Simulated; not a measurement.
# Sr2InTaO6, a composed functional: a self-consistent calculation at fixed positions

Program: an electronic-structure code (development build), plane waves with its own PAW datasets. The cell is a slab in vacuum. It was generated, and needn't be a real material.

## Input

Lengths are in Å, energies in eV and positions fractional. Keys for the starting density, mixing and convergence are left out.

```yaml
crystal:
  lattice:
    - [5.819506, 0.0, 0.0]
    - [-3.001029, -4.952791, 0.0]
    - [0.0, 0.0, 20.55804253]
  atoms:
    - { symbol: Sr, position: [0.537786, 0.468715, 0.5784512] }
    - { symbol: Sr, position: [0.86352, 0.132977, 0.46669376] }
    - { symbol: In, position: [0.207795, 0.803171, 0.52503431] }
    - { symbol: Ta, position: [0.538706, 0.471933, 0.41346349] }
    - { symbol: O, position: [0.029903, 0.452619, 0.58098316] }
    - { symbol: O, position: [0.375283, 0.147204, 0.46357004] }
    - { symbol: O, position: [0.558999, 0.954953, 0.57480375] }
    - { symbol: O, position: [0.328559, 0.602414, 0.45981242] }
    - { symbol: O, position: [0.859125, 0.663497, 0.47559417] }
    - { symbol: O, position: [0.077521, 0.980521, 0.58653651] }
kpoints:
  mp_grid: { grid: [4, 4, 1], shift: [0.5, 0.5, 0.0] }
magnetization:
  spin_polarized: false
scf:
  occupations: { method: gaussian, width: 0.0545 }
  lower_state_search: "off"
hamiltonian:
  pseudopotentials: { kind: paw }
  xc: { exchange: b88, correlation: pbe }
efield:
  axis: 3
  dipole_correction: true
basis:
  ecutwfc: 420
```

## Result

- Free energy: -26110.3321 eV per cell, -2611.0332 eV per atom (its zero depends on the PAW datasets)
- Energy extrapolated to zero smearing: -26110.3250 eV per cell
- Valence electrons: 82
- k-points at the start of the run: 8
- Spin: not polarised

Electrons near each atom are the smooth valence density's integral over a sphere (radii in Å: Sr 1.40, In 1.40, Ta 1.40, O 0.95). The spheres may overlap, only waves up to 11 Å⁻¹ are summed, and the values aren't ionic charges.

| Atom | Electrons |
|---|---|
| Sr 1 | 7.95 |
| Sr 2 | 8.00 |
| In 3 | 12.15 |
| Ta 4 | 11.34 |
| O 5 | 5.45 |
| O 6 | 5.69 |
| O 7 | 5.49 |
| O 8 | 5.65 |
| O 9 | 5.67 |
| O 10 | 5.48 |

Long-wave Fourier components of the smooth valence density, as the integral over the cell of the density times exp(-iG·r), in electrons:

| h k l | d, Å | Re | Im |
|---|---|---|---|
| 0 0 1 | 20.558 | -74.8 | 3.05 |
| 0 0 2 | 10.279 | 55.9 | -5.10 |
| 0 0 3 | 6.853 | -31.4 | 5.05 |
| 0 0 4 | 5.139 | 8.41 | -2.24 |
| 1 -1 0 | 5.058 | 2.86 | -8.03 |
| 1 0 0 | 4.977 | -6.61 | -6.68 |
| 0 1 0 | 4.953 | -6.55 | 5.59 |
| 1 -1 1 | 4.911 | -1.57 | 2.31 |
| 1 -1 -1 | 4.911 | -1.10 | 12.3 |
| 1 0 1 | 4.837 | 7.73 | 11.7 |
| 1 0 -1 | 4.837 | 2.71 | 1.63 |
| 0 1 1 | 4.815 | 2.61 | -1.09 |
| 0 1 -1 | 4.815 | 7.54 | -10.6 |
| 1 -1 2 | 4.538 | -2.39 | 3.12 |

This state isn't known to be the ground state.
